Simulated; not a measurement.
# SbO6EuBa2, PBE: a self-consistent calculation at fixed positions

Program: an electronic-structure code (development build), plane waves with its own PAW datasets. The cell matches entry 1535913 of the Crystallography Open Database, at 1.034 times its volume per atom.

## Input

Lengths are in Å, energies in eV and positions fractional. Keys for the starting density, mixing and convergence are left out.

```yaml
crystal:
  lattice:
    - [0.0, 4.292768, 4.292768]
    - [4.292768, 0.0, 4.292768]
    - [4.292768, 4.292768, 0.0]
  atoms:
    - { symbol: Sb, position: [0.0, 0.0, 0.0] }
    - { symbol: O, position: [0.765, 0.235, 0.235] }
    - { symbol: O, position: [0.235, 0.765, 0.235] }
    - { symbol: O, position: [0.235, 0.765, 0.765] }
    - { symbol: O, position: [0.765, 0.235, 0.765] }
    - { symbol: O, position: [0.235, 0.235, 0.765] }
    - { symbol: O, position: [0.765, 0.765, 0.235] }
    - { symbol: Eu, position: [0.5, 0.5, 0.5] }
    - { symbol: Ba, position: [0.25, 0.25, 0.25] }
    - { symbol: Ba, position: [0.75, 0.75, 0.75] }
kpoints:
  mp_grid: { grid: [4, 4, 4], shift: [0.0, 0.0, 0.0] }
magnetization:
  spin_polarized: false
scf:
  occupations: { method: fermi_dirac }
  lower_state_search: "off"
hamiltonian:
  pseudopotentials: { kind: paw }
  xc: pbe
basis:
  ecutwfc: 420
```

## Result

- Free energy: -30558.7239 eV per cell, -3055.8724 eV per atom (its zero depends on the PAW datasets)
- Energy extrapolated to zero smearing: -30558.2796 eV per cell
- Valence electrons: 88
- k-points at the start of the run: 8
- Spin: not polarised

Electrons near each atom are the smooth valence density's integral over a sphere (radii in Å: Sb 1.40, O 0.95, Eu 1.40, Ba 1.40). The spheres may overlap, only waves up to 11 Å⁻¹ are summed, and the values aren't ionic charges.

| Atom | Electrons |
|---|---|
| Sb 1 | 13.79 |
| O 2 | 5.69 |
| O 3 | 5.69 |
| O 4 | 5.69 |
| O 5 | 5.69 |
| O 6 | 5.69 |
| O 7 | 5.69 |
| Eu 8 | 14.95 |
| Ba 9 | 7.34 |
| Ba 10 | 7.34 |

Long-wave Fourier components of the smooth valence density, as its integral over the cell times exp(-iG·r), in electrons:

| h k l | d, Å | Re | Im |
|---|---|---|---|
| 0 0 1 | 4.957 | 1.59 | 0.00 |
| 0 1 0 | 4.957 | 1.59 | 0.00 |
| 1 0 0 | 4.957 | 1.59 | 0.00 |
| 1 1 1 | 4.957 | 1.59 | 0.00 |
| 0 1 1 | 4.293 | 22.9 | 0.00 |
| 1 0 1 | 4.293 | 22.9 | 0.00 |
| 1 1 0 | 4.293 | 22.9 | 0.00 |
| 0 1 -1 | 3.035 | 16.6 | 0.00 |
| 1 0 -1 | 3.035 | 16.6 | 0.00 |
| 1 1 2 | 3.035 | 16.6 | 0.00 |
| 1 2 1 | 3.035 | 16.6 | 0.00 |
| 1 -1 0 | 3.035 | 16.6 | 0.00 |
| 2 1 1 | 3.035 | 16.6 | 0.00 |
| 1 1 -1 | 2.589 | -1.34 | 0.00 |

This state isn't known to be the ground state.
